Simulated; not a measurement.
# Mg4Na4As4, PBE: a self-consistent calculation at fixed positions

Program: an electronic-structure code (development build), plane waves with its own PAW datasets. The cell is a slab in vacuum. It was generated, and needn't be a real material.

## Input

Lengths are in Å, energies in eV and positions fractional. Keys for the starting density, mixing and convergence are left out.

```yaml
crystal:
  lattice:
    - [4.459619, 0.0, 0.0]
    - [-0.000679, -8.378111, 0.0]
    - [0.0, 0.0, 19.780757]
  atoms:
    - { symbol: Mg, position: [0.982853, 0.145392, 0.105427] }
    - { symbol: Mg, position: [0.001842, 0.43903, 0.30588] }
    - { symbol: Mg, position: [0.481986, 0.016806, 0.014472] }
    - { symbol: Mg, position: [0.506795, 0.311429, 0.202902] }
    - { symbol: Na, position: [0.019455, 0.555897, 0.138725] }
    - { symbol: Na, position: [0.007505, 0.831117, 0.33313] }
    - { symbol: Na, position: [0.492803, 0.896117, 0.173979] }
    - { symbol: Na, position: [0.490107, 0.186794, 0.373038] }
    - { symbol: As, position: [0.994183, 0.863208, 0.054884] }
    - { symbol: As, position: [0.015375, 0.16468, 0.247719] }
    - { symbol: As, position: [0.488753, 0.340368, 0.064585] }
    - { symbol: As, position: [0.527466, 0.607214, 0.257165] }
kpoints:
  mp_grid: { grid: [4, 2, 1], shift: [0.0, 0.0, 0.0] }
magnetization:
  spin_polarized: false
scf:
  occupations: { method: fermi_dirac, width: 0.0237 }
  lower_state_search: "off"
hamiltonian:
  pseudopotentials: { kind: paw }
  xc: pbe
basis:
  ecutwfc: 420
```

## Result

- Free energy: -33068.8043 eV per cell, -2755.7337 eV per atom (its zero depends on the PAW datasets)
- Energy extrapolated to zero smearing: -33068.8000 eV per cell
- Valence electrons: 136
- k-points at the start of the run: 6
- Spin: not polarised

Electrons near each atom are the smooth valence density's integral over a sphere (radii in Å: Mg 1.40, Na 1.40, As 1.40). The spheres may overlap, only waves up to 11 Å⁻¹ are summed, and the values aren't ionic charges.

| Atom | Electrons |
|---|---|
| Mg 1 | 8.97 |
| Mg 2 | 8.91 |
| Mg 3 | 8.83 |
| Mg 4 | 9.00 |
| Na 5 | 8.23 |
| Na 6 | 8.17 |
| Na 7 | 8.22 |
| Na 8 | 8.18 |
| As 9 | 14.00 |
| As 10 | 14.08 |
| As 11 | 13.88 |
| As 12 | 13.99 |

Long-wave Fourier components of the smooth valence density, as its integral over the cell times exp(-iG·r), in electrons:

| h k l | d, Å | Re | Im |
|---|---|---|---|
| 0 0 1 | 19.781 | 43.6 | -95.1 |
| 0 0 2 | 9.890 | -22.3 | -28.5 |
| 0 1 0 | 8.378 | 6.58 | -17.4 |
| 0 1 1 | 7.715 | -1.43 | 1.49 |
| 0 1 -1 | 7.715 | 24.4 | -8.49 |
| 0 0 3 | 6.594 | 18.1 | -6.26 |
| 0 1 2 | 6.393 | 15.9 | 0.17 |
| 0 1 -2 | 6.393 | 24.4 | 6.75 |
| 0 1 3 | 5.181 | 5.32 | -12.3 |
| 0 1 -3 | 5.181 | 10.9 | 17.5 |
| 0 0 4 | 4.945 | 11.0 | -32.1 |
| 1 0 0 | 4.460 | 0.28 | -1.33 |
| 1 0 1 | 4.350 | -3.00 | -4.47 |
| 1 0 -1 | 4.350 | -2.60 | 2.82 |

This state isn't known to be the ground state.
